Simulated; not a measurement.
# Pb2Tl4Zr2S8, r2SCAN: a self-consistent calculation at fixed positions

Program: an electronic-structure code (development build), plane waves with its own PAW datasets. The cell is strained, with displaced atoms. It was generated, and needn't be a real material.

## Input

Lengths are in Å, energies in eV and positions fractional. Keys for the starting density, mixing and convergence are left out.

```yaml
crystal:
  lattice:
    - [0.353183, 7.808573, 0.014932]
    - [7.779617, -3.572022, 0.249978]
    - [2.061182, 0.083357, -6.242121]
  atoms:
    - { symbol: Pb, position: [0.62722, 0.999909, 0.757566] }
    - { symbol: Pb, position: [0.377389, 0.000907, 0.243323] }
    - { symbol: Tl, position: [0.630716, 0.499127, 0.764755] }
    - { symbol: Tl, position: [0.122615, 0.50407, 0.730702] }
    - { symbol: Tl, position: [0.375809, 0.497535, 0.242447] }
    - { symbol: Tl, position: [0.869688, 0.492361, 0.264639] }
    - { symbol: Zr, position: [0.123728, 0.003903, 0.747314] }
    - { symbol: Zr, position: [0.872806, 0.00046, 0.247946] }
    - { symbol: S, position: [0.1992, 0.192764, 0.999774] }
    - { symbol: S, position: [0.003173, 0.807176, 0.497548] }
    - { symbol: S, position: [0.797797, 0.806265, 0.98973] }
    - { symbol: S, position: [0.992747, 0.190081, 0.505051] }
    - { symbol: S, position: [0.45039, 0.220938, 0.545719] }
    - { symbol: S, position: [0.232114, 0.785531, 0.962152] }
    - { symbol: S, position: [0.553706, 0.787608, 0.468433] }
    - { symbol: S, position: [0.765189, 0.209683, 0.042697] }
kpoints:
  mp_grid: { grid: [3, 3, 3], shift: [0.0, 0.5, 0.5] }
magnetization:
  spin_polarized: false
scf:
  occupations: { method: gaussian, width: 0.0689 }
  lower_state_search: "off"
hamiltonian:
  pseudopotentials: { kind: paw }
  xc: r2scan
basis:
  ecutwfc: 500
```

## Result

- Free energy: -85328.5128 eV per cell, -5333.0321 eV per atom (its zero depends on the PAW datasets)
- Energy extrapolated to zero smearing: -85328.5128 eV per cell
- Valence electrons: 152
- k-points at the start of the run: 14
- Spin: not polarised

Electrons near each atom are the smooth valence density's integral over a sphere (radii in Å: Pb 1.40, Tl 1.40, Zr 1.40, S 1.32). The spheres may overlap, only waves up to 11 Å⁻¹ are summed, and the values aren't ionic charges.

| Atom | Electrons |
|---|---|
| Pb 1 | 11.93 |
| Pb 2 | 11.90 |
| Tl 3 | 11.17 |
| Tl 4 | 11.17 |
| Tl 5 | 11.17 |
| Tl 6 | 11.17 |
| Zr 7 | 10.00 |
| Zr 8 | 10.01 |
| S 9 | 5.42 |
| S 10 | 5.42 |
| S 11 | 5.41 |
| S 12 | 5.45 |
| S 13 | 5.34 |
| S 14 | 5.36 |
| S 15 | 5.34 |
| S 16 | 5.42 |

Long-wave Fourier components of the smooth valence density, as its integral over the cell times exp(-iG·r), in electrons:

| h k l | d, Å | Re | Im |
|---|---|---|---|
| 0 1 0 | 7.615 | 11.9 | -0.80 |
| 1 0 0 | 7.180 | 2.12 | 1.40 |
| 1 -1 0 | 6.711 | 1.96 | 0.01 |
| 0 0 1 | 6.306 | 0.18 | 0.64 |
| 0 1 1 | 5.712 | 1.01 | 0.16 |
| 1 0 1 | 5.086 | -0.24 | 1.25 |
| 1 -1 -1 | 4.909 | -1.86 | -0.69 |
| 1 0 -1 | 4.453 | -0.04 | -0.29 |
| 1 1 0 | 4.425 | -1.75 | 0.01 |
| 1 -1 1 | 4.335 | -0.96 | 0.07 |
| 0 1 -1 | 4.298 | 2.44 | -0.13 |
| 1 1 1 | 4.131 | -0.19 | -1.12 |
| 1 -2 0 | 4.100 | -0.86 | 1.57 |
| 2 -1 0 | 3.893 | -2.10 | 0.03 |

This state isn't known to be the ground state.
